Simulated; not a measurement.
# Sn2Zr6, a composed functional: a self-consistent calculation at fixed positions

Program: an electronic-structure code (development build), plane waves with its own PAW datasets. The cell is a known structure type with other elements put in, at an estimated volume, with no exact symmetry. It was generated, and needn't be a real material.

## Input

Lengths are in Å, energies in eV and positions fractional. Keys for the starting density, mixing and convergence are left out.

```yaml
crystal:
  lattice:
    - [5.57864621, 0.1345682, -0.0492821]
    - [0.1345682, 5.75086591, -0.12944053]
    - [-0.0492821, -0.12944053, 5.4859636]
  atoms:
    - { symbol: Sn, position: [0.001836, 0.00385, 0.996059] }
    - { symbol: Sn, position: [0.49496, 0.483565, 0.518967] }
    - { symbol: Zr, position: [0.250207, 0.997963, 0.507375] }
    - { symbol: Zr, position: [0.487598, 0.73818, 0.980079] }
    - { symbol: Zr, position: [0.739842, 0.007634, 0.502636] }
    - { symbol: Zr, position: [0.500614, 0.256882, 0.004375] }
    - { symbol: Zr, position: [0.011874, 0.504428, 0.746399] }
    - { symbol: Zr, position: [0.973636, 0.481904, 0.23748] }
kpoints:
  mp_grid: { grid: [3, 3, 4], shift: [0.5, 0.5, 0.0] }
magnetization:
  spin_polarized: false
scf:
  occupations: { method: fermi_dirac, width: 0.0192 }
  lower_state_search: "off"
hamiltonian:
  pseudopotentials: { kind: paw }
  xc: { exchange: r2scan, correlation: pbe }
basis:
  ecutwfc: 500
```

## Result

- Free energy: -37246.0064 eV per cell, -4655.7508 eV per atom (its zero depends on the PAW datasets)
- Energy extrapolated to zero smearing: -37245.9982 eV per cell
- Valence electrons: 100
- k-points at the start of the run: 19
- Spin: not polarised

Electrons near each atom are the smooth valence density's integral over a sphere (radii in Å: Sn 1.40, Zr 1.40). The spheres may overlap, only waves up to 11 Å⁻¹ are summed, and the values aren't ionic charges.

| Atom | Electrons |
|---|---|
| Sn 1 | 12.46 |
| Sn 2 | 12.50 |
| Zr 3 | 10.11 |
| Zr 4 | 10.07 |
| Zr 5 | 10.10 |
| Zr 6 | 10.09 |
| Zr 7 | 10.15 |
| Zr 8 | 10.12 |

Long-wave Fourier components of the smooth valence density, as its integral over the cell times exp(-iG·r), in electrons:

| h k l | d, Å | Re | Im |
|---|---|---|---|
| 0 1 0 | 5.741 | -1.03 | -2.73 |
| 1 0 0 | 5.573 | -0.74 | -0.37 |
| 0 0 1 | 5.481 | 0.57 | 3.27 |
| 1 1 0 | 4.096 | 6.27 | -0.29 |
| 0 1 -1 | 4.058 | 5.20 | 1.53 |
| 1 0 -1 | 3.940 | 3.18 | 1.35 |
| 1 -1 0 | 3.909 | 3.72 | -0.68 |
| 0 1 1 | 3.877 | 0.85 | 0.31 |
| 1 0 1 | 3.877 | 7.61 | -1.83 |
| 1 1 -1 | 3.353 | 2.61 | -2.70 |
| 1 1 1 | 3.213 | -0.33 | -0.41 |
| 1 -1 1 | 3.212 | -0.59 | 1.87 |
| 1 -1 -1 | 3.153 | 2.05 | -0.51 |
| 0 2 0 | 2.871 | 26.9 | 1.44 |

This state isn't known to be the ground state.
